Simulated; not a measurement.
# SePb, r2SCANh: a self-consistent calculation at fixed positions

Program: an electronic-structure code (development build), plane waves with its own PAW datasets. The cell is a known structure type with other elements put in, at an estimated volume. It was generated, and needn't be a real material.

## Input

Lengths are in Å, energies in eV and positions fractional. Keys for the starting density, mixing and convergence are left out.

```yaml
crystal:
  lattice:
    - [0.0, 3.062984, 3.062984]
    - [3.062984, 0.0, 3.062984]
    - [3.062984, 3.062984, 0.0]
  atoms:
    - { symbol: Se, position: [0.5, 0.5, 0.5] }
    - { symbol: Pb, position: [0.0, 0.0, 0.0] }
kpoints:
  mp_grid: { grid: [3, 3, 3], shift: [0, 0, 0] }
magnetization:
  spin_polarized: false
scf:
  occupations: { method: fermi_dirac }
hamiltonian:
  pseudopotentials: { kind: paw }
  xc: r2scanh
basis:
  ecutwfc: 500
```

## Result

The hybrid ran on the mesh above. Its free energy and density were then corrected to a 5×5×5 mesh, by adding the change that an r2SCAN run showed between the two meshes.

- Free energy: -17398.9978 eV per cell, -8699.4989 eV per atom (its zero depends on the PAW datasets)
- Valence electrons: 30
- k-points at the start of the run: 4
- Spin: not polarised

Electrons near each atom are the smooth valence density's integral over a sphere (radii in Å: Se 1.40, Pb 1.40). The spheres may overlap, only waves up to 11 Å⁻¹ are summed, and the values aren't ionic charges.

| Atom | Electrons |
|---|---|
| Se 1 | 15.02 |
| Pb 2 | 11.80 |

Long-wave Fourier components of the smooth valence density, as its integral over the cell times exp(-iG·r), in electrons:

| h k l | d, Å | Re | Im |
|---|---|---|---|
| 0 0 1 | 3.537 | -3.40 | 0.00 |
| 0 1 0 | 3.537 | -3.40 | 0.00 |
| 1 0 0 | 3.537 | -3.40 | 0.00 |
| 1 1 1 | 3.537 | -3.40 | 0.00 |
| 0 1 1 | 3.063 | 18.7 | 0.00 |
| 1 0 1 | 3.063 | 18.7 | 0.00 |
| 1 1 0 | 3.063 | 18.7 | 0.00 |
| 0 1 -1 | 2.166 | 13.3 | 0.00 |
| 1 0 -1 | 2.166 | 13.3 | 0.00 |
| 1 1 2 | 2.166 | 13.3 | 0.00 |
| 1 2 1 | 2.166 | 13.3 | 0.00 |
| 1 -1 0 | 2.166 | 13.3 | 0.00 |
| 2 1 1 | 2.166 | 13.3 | 0.00 |
| 0 1 2 | 1.847 | -3.38 | 0.00 |

This state isn't known to be the ground state.
